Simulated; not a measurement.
# Br6Sb2Li, LDA with spin-orbit coupling: a self-consistent calculation at fixed positions

Program: an electronic-structure code (development build), plane waves with its own PAW datasets. The cell is a known structure type with other elements put in, at an estimated volume. It was generated, and needn't be a real material.

## Input

Lengths are in Å, energies in eV and positions fractional. Keys for the starting density, mixing and convergence are left out.

```yaml
crystal:
  lattice:
    - [8.419821, 0.0, 0.0]
    - [-4.20991, 7.291781, 0.0]
    - [0.0, 0.0, 4.337066]
  atoms:
    - { symbol: Br, position: [0.608, 0.0, 0.5] }
    - { symbol: Br, position: [0.392, 0.392, 0.5] }
    - { symbol: Br, position: [0.0, 0.608, 0.5] }
    - { symbol: Sb, position: [0.3333, 0.6667, 0.0] }
    - { symbol: Sb, position: [0.6667, 0.3333, 0.0] }
    - { symbol: Br, position: [0.236, 0.0, 0.0] }
    - { symbol: Br, position: [0.764, 0.764, 0.0] }
    - { symbol: Br, position: [0.0, 0.236, 0.0] }
    - { symbol: Li, position: [0.0, 0.0, 0.5] }
kpoints:
  mp_grid: { grid: [3, 3, 4], shift: [0.0, 0.0, 0.5] }
magnetization:
  noncollinear: true
  spin_orbit: true
scf:
  occupations: { method: gaussian, width: 0.0196 }
hamiltonian:
  pseudopotentials: { kind: paw_fr }
  xc: lda
basis:
  ecutwfc: 420
```

## Result

- Free energy: -29046.1790 eV per cell, -3227.3532 eV per atom (its zero depends on the PAW datasets)
- Energy extrapolated to zero smearing: -29046.1781 eV per cell
- Valence electrons: 75
- k-points at the start of the run: 8
- Spin: spinor wavefunctions, with every site's spin moment under 0.01 μB

Electrons near each atom are the smooth valence density's integral over a sphere (radii in Å: Br 1.40, Sb 1.40, Li 1.40). The spheres may overlap, only waves up to 11 Å⁻¹ are summed, and the values aren't ionic charges.

| Atom | Electrons |
|---|---|
| Br 1 | 5.90 |
| Br 2 | 5.90 |
| Br 3 | 5.90 |
| Sb 4 | 12.58 |
| Sb 5 | 12.58 |
| Br 6 | 5.93 |
| Br 7 | 5.94 |
| Br 8 | 5.93 |
| Li 9 | 2.34 |

Long-wave Fourier components of the smooth valence density, as its integral over the cell times exp(-iG·r), in electrons:

| h k l | d, Å | Re | Im |
|---|---|---|---|
| 0 1 0 | 7.292 | -6.90 | 0.00 |
| 1 0 0 | 7.292 | -6.90 | 0.00 |
| 1 -1 0 | 7.292 | -6.91 | 0.00 |
| 0 0 1 | 4.337 | 19.8 | 0.00 |
| 1 1 0 | 4.210 | 14.1 | 1.70 |
| 2 -1 0 | 4.210 | 14.1 | -1.70 |
| 1 -2 0 | 4.210 | 14.1 | 1.70 |
| 0 1 1 | 3.728 | -5.30 | 0.00 |
| 0 1 -1 | 3.728 | -5.30 | 0.00 |
| 1 0 1 | 3.728 | -5.30 | 0.00 |
| 1 0 -1 | 3.728 | -5.30 | 0.00 |
| 1 -1 1 | 3.728 | -5.31 | 0.00 |
| 1 -1 -1 | 3.728 | -5.31 | 0.00 |
| 0 2 0 | 3.646 | -6.33 | 0.00 |

This state isn't known to be the ground state.
